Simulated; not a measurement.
# Ir6As6Ca3, r2SCAN: a self-consistent calculation at fixed positions

Program: an electronic-structure code (development build), plane waves with its own PAW datasets. The cell is a known structure type with other elements put in, then strained and with its atoms displaced. It was generated, and needn't be a real material.

## Input

Lengths are in Å, energies in eV and positions fractional. Keys for the starting density, mixing and convergence are left out.

```yaml
crystal:
  lattice:
    - [6.745361, -0.021244, -0.073273]
    - [-3.391079, 5.919607, 0.029412]
    - [-0.07794, -0.008874, 7.1587]
  atoms:
    - { symbol: Ir, position: [0.139222, 0.004446, 0.164644] }
    - { symbol: Ir, position: [0.987387, 0.114451, 0.832396] }
    - { symbol: Ir, position: [0.87588, 0.886258, 0.496388] }
    - { symbol: Ir, position: [0.505398, 0.002661, 0.676037] }
    - { symbol: Ir, position: [0.022051, 0.518817, 0.350023] }
    - { symbol: Ir, position: [0.468047, 0.478112, 0.007626] }
    - { symbol: As, position: [0.220363, 0.878866, 0.468038] }
    - { symbol: As, position: [0.108039, 0.335074, 0.127212] }
    - { symbol: As, position: [0.658814, 0.76357, 0.796725] }
    - { symbol: As, position: [0.881897, 0.22937, 0.540864] }
    - { symbol: As, position: [0.353261, 0.111518, 0.87416] }
    - { symbol: As, position: [0.768237, 0.656765, 0.218659] }
    - { symbol: Ca, position: [0.589997, 0.985726, 0.163572] }
    - { symbol: Ca, position: [0.997219, 0.585776, 0.828286] }
    - { symbol: Ca, position: [0.39637, 0.402903, 0.49893] }
kpoints:
  mp_grid: { grid: [3, 3, 3], shift: [0.0, 0.5, 0.0] }
magnetization:
  spin_polarized: false
scf:
  occupations: { method: fermi_dirac }
  lower_state_search: "off"
hamiltonian:
  pseudopotentials: { kind: paw }
  xc: r2scan
basis:
  ecutwfc: 500
```

## Result

- Free energy: -106353.4967 eV per cell, -7090.2331 eV per atom (its zero depends on the PAW datasets)
- Energy extrapolated to zero smearing: -106353.4710 eV per cell
- Valence electrons: 222
- k-points at the start of the run: 14
- Spin: not polarised

Electrons near each atom are the smooth valence density's integral over a sphere (radii in Å: Ir 1.40, As 1.40, Ca 1.40). The spheres may overlap, only waves up to 11 Å⁻¹ are summed, and the values aren't ionic charges.

| Atom | Electrons |
|---|---|
| Ir 1 | 16.23 |
| Ir 2 | 16.28 |
| Ir 3 | 16.32 |
| Ir 4 | 16.60 |
| Ir 5 | 16.51 |
| Ir 6 | 16.42 |
| As 7 | 14.99 |
| As 8 | 14.85 |
| As 9 | 14.74 |
| As 10 | 14.94 |
| As 11 | 14.98 |
| As 12 | 14.65 |
| Ca 13 | 8.41 |
| Ca 14 | 8.39 |
| Ca 15 | 8.41 |

Long-wave Fourier components of the smooth valence density, as its integral over the cell times exp(-iG·r), in electrons:

| h k l | d, Å | Re | Im |
|---|---|---|---|
| 0 0 1 | 7.157 | -1.43 | 0.86 |
| 0 1 0 | 5.909 | 25.3 | -0.44 |
| 1 -1 0 | 5.873 | 23.0 | 2.16 |
| 1 0 0 | 5.842 | 23.5 | -3.36 |
| 1 -1 -1 | 4.580 | 41.2 | 3.74 |
| 1 0 -1 | 4.571 | -9.29 | 12.0 |
| 0 1 -1 | 4.562 | -19.2 | -39.6 |
| 0 1 1 | 4.551 | -4.65 | 12.6 |
| 1 -1 1 | 4.502 | 17.7 | -2.98 |
| 1 0 1 | 4.482 | -27.7 | -36.4 |
| 0 0 2 | 3.579 | 1.00 | 1.49 |
| 1 -2 0 | 3.411 | -26.6 | -19.8 |
| 1 1 0 | 3.392 | -26.3 | -15.1 |
| 2 -1 0 | 3.372 | -29.2 | 22.2 |

This state isn't known to be the ground state.
